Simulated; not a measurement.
# Pd2H2La, r2SCAN: a self-consistent calculation at fixed positions

Program: an electronic-structure code (development build), plane waves with its own PAW datasets. The cell is a known structure type with other elements put in, at an estimated volume. It was generated, and needn't be a real material.

## Input

Lengths are in Å, energies in eV and positions fractional. Keys for the starting density, mixing and convergence are left out.

```yaml
crystal:
  lattice:
    - [0.0, 3.97150139, 0.0]
    - [3.97150139, 0.0, 0.0]
    - [1.9857502, 1.9857502, -4.59428175]
  atoms:
    - { symbol: Pd, position: [0.75, 0.25, 0.5] }
    - { symbol: Pd, position: [0.25, 0.75, 0.5] }
    - { symbol: H, position: [0.375, 0.375, 0.25] }
    - { symbol: H, position: [0.625, 0.625, 0.75] }
    - { symbol: La, position: [0.0, 0.0, 0.0] }
kpoints:
  mp_grid: { grid: [5, 5, 4], shift: [0.0, 0.0, 0.0] }
magnetization:
  spin_polarized: false
scf:
  occupations: { method: fermi_dirac }
  lower_state_search: "off"
hamiltonian:
  pseudopotentials: { kind: paw }
  xc: r2scan
basis:
  ecutwfc: 500
```

## Result

- Free energy: -20269.5211 eV per cell, -4053.9042 eV per atom (its zero depends on the PAW datasets)
- Energy extrapolated to zero smearing: -20269.4901 eV per cell
- Valence electrons: 49
- k-points at the start of the run: 33
- Spin: not polarised

Electrons near each atom are the smooth valence density's integral over a sphere (radii in Å: Pd 1.40, H 0.66, La 1.40). The spheres may overlap, only waves up to 11 Å⁻¹ are summed, and the values aren't ionic charges.

| Atom | Electrons |
|---|---|
| Pd 1 | 17.35 |
| Pd 2 | 17.35 |
| H 3 | 0.54 |
| H 4 | 0.54 |
| La 5 | 8.25 |

Long-wave Fourier components of the smooth valence density, as its integral over the cell times exp(-iG·r), in electrons:

| h k l | d, Å | Re | Im |
|---|---|---|---|
| 0 0 1 | 4.594 | -22.9 | 0.00 |
| 0 1 0 | 3.646 | 4.24 | 0.00 |
| 0 1 1 | 3.646 | 4.24 | 0.00 |
| 1 0 0 | 3.646 | 4.24 | 0.00 |
| 1 0 1 | 3.646 | 4.24 | 0.00 |
| 1 1 1 | 2.808 | -17.4 | 0.00 |
| 1 -1 0 | 2.808 | -17.4 | 0.00 |
| 0 1 -1 | 2.425 | 3.27 | 0.00 |
| 1 0 -1 | 2.425 | 3.27 | 0.00 |
| 0 1 2 | 2.425 | 3.27 | 0.00 |
| 1 0 2 | 2.425 | 3.27 | 0.00 |
| 1 1 0 | 2.396 | 21.3 | 0.00 |
| 1 1 2 | 2.396 | 21.3 | 0.00 |
| 1 -1 1 | 2.396 | 21.3 | 0.00 |

This state isn't known to be the ground state.
